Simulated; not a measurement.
# P2Co2Nb8, r2SCAN +U: a self-consistent calculation at fixed positions

Program: an electronic-structure code (development build), plane waves with its own PAW datasets. The cell matches entry 1533943 of the Crystallography Open Database, at 1.035 times its volume per atom.

## Input

Lengths are in Å, energies in eV and positions fractional. Keys for the starting density, mixing and convergence are left out.

```yaml
crystal:
  lattice:
    - [6.188979, 0.0, 0.0]
    - [0.0, 6.188979, 0.0]
    - [0.0, 0.0, 5.053962]
  atoms:
    - { symbol: P, position: [0.5, 0.5, 0.25] }
    - { symbol: P, position: [0.5, 0.5, 0.75] }
    - { symbol: Co, position: [0.0, 0.0, 0.25] }
    - { symbol: Co, position: [0.0, 0.0, 0.75] }
    - { symbol: Nb, position: [0.162, 0.662, 0.0] }
    - { symbol: Nb, position: [0.338, 0.162, 0.0] }
    - { symbol: Nb, position: [0.838, 0.338, 0.0] }
    - { symbol: Nb, position: [0.662, 0.838, 0.0] }
    - { symbol: Nb, position: [0.162, 0.338, 0.5] }
    - { symbol: Nb, position: [0.338, 0.838, 0.5] }
    - { symbol: Nb, position: [0.838, 0.662, 0.5] }
    - { symbol: Nb, position: [0.662, 0.162, 0.5] }
kpoints:
  mp_grid: { grid: [3, 3, 4], shift: [0.0, 0.0, 0.0] }
magnetization:
  spin_polarized: false
scf:
  occupations: { method: gaussian, width: 0.0342 }
  lower_state_search: "off"
hamiltonian:
  pseudopotentials: { kind: paw }
  xc: r2scan
  hubbard:
    projectors: all-electron-ortho-atomic
    sites:
      - { species: Co, l: d, u: 3.44, j: 0.44 }
      - { species: Nb, l: d, u: 4.42, j: 0.93 }
basis:
  ecutwfc: 500
```

## Result

- Free energy: -48256.8274 eV per cell, -4021.4023 eV per atom (its zero depends on the PAW datasets)
- Energy extrapolated to zero smearing: -48256.8241 eV per cell
- Valence electrons: 148
- k-points at the start of the run: 9
- Spin: not polarised

Electrons near each atom are the smooth valence density's integral over a sphere (radii in Å: P 1.39, Co 1.39, Nb 1.40). The spheres may overlap, only waves up to 11 Å⁻¹ are summed, and the values aren't ionic charges.

| Atom | Electrons |
|---|---|
| P 1 | 5.16 |
| P 2 | 5.16 |
| Co 3 | 17.23 |
| Co 4 | 17.23 |
| Nb 5 | 11.34 |
| Nb 6 | 11.34 |
| Nb 7 | 11.34 |
| Nb 8 | 11.34 |
| Nb 9 | 11.34 |
| Nb 10 | 11.34 |
| Nb 11 | 11.34 |
| Nb 12 | 11.34 |

Eigenvalues of the Hubbard occupation matrices (for one spin):

- Co 3 3d: 0.64 0.76 0.81 0.87 0.87
- Co 4 3d: 0.64 0.76 0.81 0.87 0.87
- Nb 5 4d: 0.34 0.40 0.41 0.48 0.52
- Nb 6 4d: 0.34 0.40 0.41 0.48 0.52
- Nb 7 4d: 0.34 0.40 0.41 0.48 0.52
- Nb 8 4d: 0.34 0.40 0.41 0.48 0.52
- Nb 9 4d: 0.34 0.40 0.41 0.48 0.52
- Nb 10 4d: 0.34 0.40 0.41 0.48 0.52
- Nb 11 4d: 0.34 0.40 0.41 0.48 0.52
- Nb 12 4d: 0.34 0.40 0.41 0.48 0.52

Long-wave Fourier components of the smooth valence density, as its integral over the cell times exp(-iG·r), in electrons:

| h k l | d, Å | Re | Im |
|---|---|---|---|
| 0 1 0 | 6.189 | 23.8 | 0.00 |
| 1 0 0 | 6.189 | 23.8 | 0.00 |
| 1 1 0 | 4.376 | 14.9 | 0.00 |
| 1 -1 0 | 4.376 | 14.9 | 0.00 |
| 0 2 0 | 3.095 | 4.40 | 0.00 |
| 2 0 0 | 3.095 | 4.40 | 0.00 |
| 1 2 0 | 2.768 | 21.3 | 0.00 |
| 1 -2 0 | 2.768 | 21.3 | 0.00 |
| 2 1 0 | 2.768 | 21.3 | 0.00 |
| 2 -1 0 | 2.768 | 21.3 | 0.00 |
| 0 0 2 | 2.527 | 17.9 | 0.00 |
| 1 2 1 | 2.428 | -30.9 | 0.00 |
| 1 2 -1 | 2.428 | -30.9 | 0.00 |
| 1 -2 1 | 2.428 | 30.9 | 0.00 |

This state isn't known to be the ground state.
